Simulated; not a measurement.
# Ba2Mn6C2, PBE with spin-orbit coupling: a self-consistent calculation at fixed positions

Program: an electronic-structure code (development build), plane waves with its own PAW datasets. The cell is a known structure type with other elements put in, at an estimated volume. It was generated, and needn't be a real material.

## Input

Lengths are in Å, energies in eV and positions fractional. Keys for the starting density, mixing and convergence are left out.

```yaml
crystal:
  lattice:
    - [0.0, 5.935833, 0.0]
    - [5.935833, 0.0, 0.0]
    - [2.967916, 2.967916, -4.450771]
  atoms:
    - { symbol: Ba, position: [0.75, 0.25, 0.5] }
    - { symbol: Ba, position: [0.25, 0.75, 0.5] }
    - { symbol: Mn, position: [0.7, 0.2, 0.0] }
    - { symbol: Mn, position: [0.2, 0.3, 0.0] }
    - { symbol: Mn, position: [0.3, 0.8, 0.0] }
    - { symbol: Mn, position: [0.8, 0.7, 0.0] }
    - { symbol: C, position: [0.0, 0.0, 0.0] }
    - { symbol: C, position: [0.5, 0.5, 0.0] }
    - { symbol: Mn, position: [0.25, 0.25, 0.5] }
    - { symbol: Mn, position: [0.75, 0.75, 0.5] }
kpoints:
  mp_grid: { grid: [4, 4, 4], shift: [0.0, 0.0, 0.0] }
magnetization:
  noncollinear: true
  spin_orbit: true
scf:
  occupations: { method: fermi_dirac }
hamiltonian:
  pseudopotentials: { kind: paw_fr }
  xc: pbe
total_charge: 2
basis:
  ecutwfc: 420
```

## Result

- Free energy: -35820.2399 eV per cell, -3582.0240 eV per atom (its zero depends on the PAW datasets)
- Energy extrapolated to zero smearing: -35819.8115 eV per cell
- Valence electrons: 116
- k-points at the start of the run: 64 (the crystal's symmetry wasn't imposed)
- Spin: spinor wavefunctions, with every site's spin moment under 0.01 μB

Electrons near each atom are the smooth valence density's integral over a sphere (radii in Å: Ba 1.40, Mn 1.40, C 1.06). The spheres may overlap, only waves up to 11 Å⁻¹ are summed, and the values aren't ionic charges.

| Atom | Electrons |
|---|---|
| Ba 1 | 7.55 |
| Ba 2 | 7.55 |
| Mn 3 | 14.34 |
| Mn 4 | 14.34 |
| Mn 5 | 14.34 |
| Mn 6 | 14.34 |
| C 7 | 3.60 |
| C 8 | 3.60 |
| Mn 9 | 14.22 |
| Mn 10 | 14.22 |

Long-wave Fourier components of the smooth valence density, as its integral over the cell times exp(-iG·r), in electrons:

| h k l | d, Å | Re | Im |
|---|---|---|---|
| 0 0 1 | 4.451 | 19.4 | 0.00 |
| 1 -1 0 | 4.197 | 14.7 | 0.00 |
| 1 1 1 | 4.197 | 14.7 | 0.00 |
| 1 1 0 | 3.054 | -13.2 | 0.00 |
| 1 -1 1 | 3.054 | -13.2 | 0.00 |
| 1 -1 -1 | 3.054 | -13.2 | 0.00 |
| 1 1 2 | 3.054 | -13.2 | 0.00 |
| 0 2 1 | 2.968 | -1.58 | 0.00 |
| 2 0 1 | 2.968 | -1.58 | 0.00 |
| 1 2 1 | 2.544 | 20.6 | 0.00 |
| 2 1 1 | 2.544 | -20.6 | 0.00 |
| 1 -2 0 | 2.544 | -20.6 | 0.00 |
| 2 -1 0 | 2.544 | 20.6 | 0.00 |
| 1 -2 -1 | 2.544 | -20.6 | 0.00 |

This state isn't known to be the ground state.
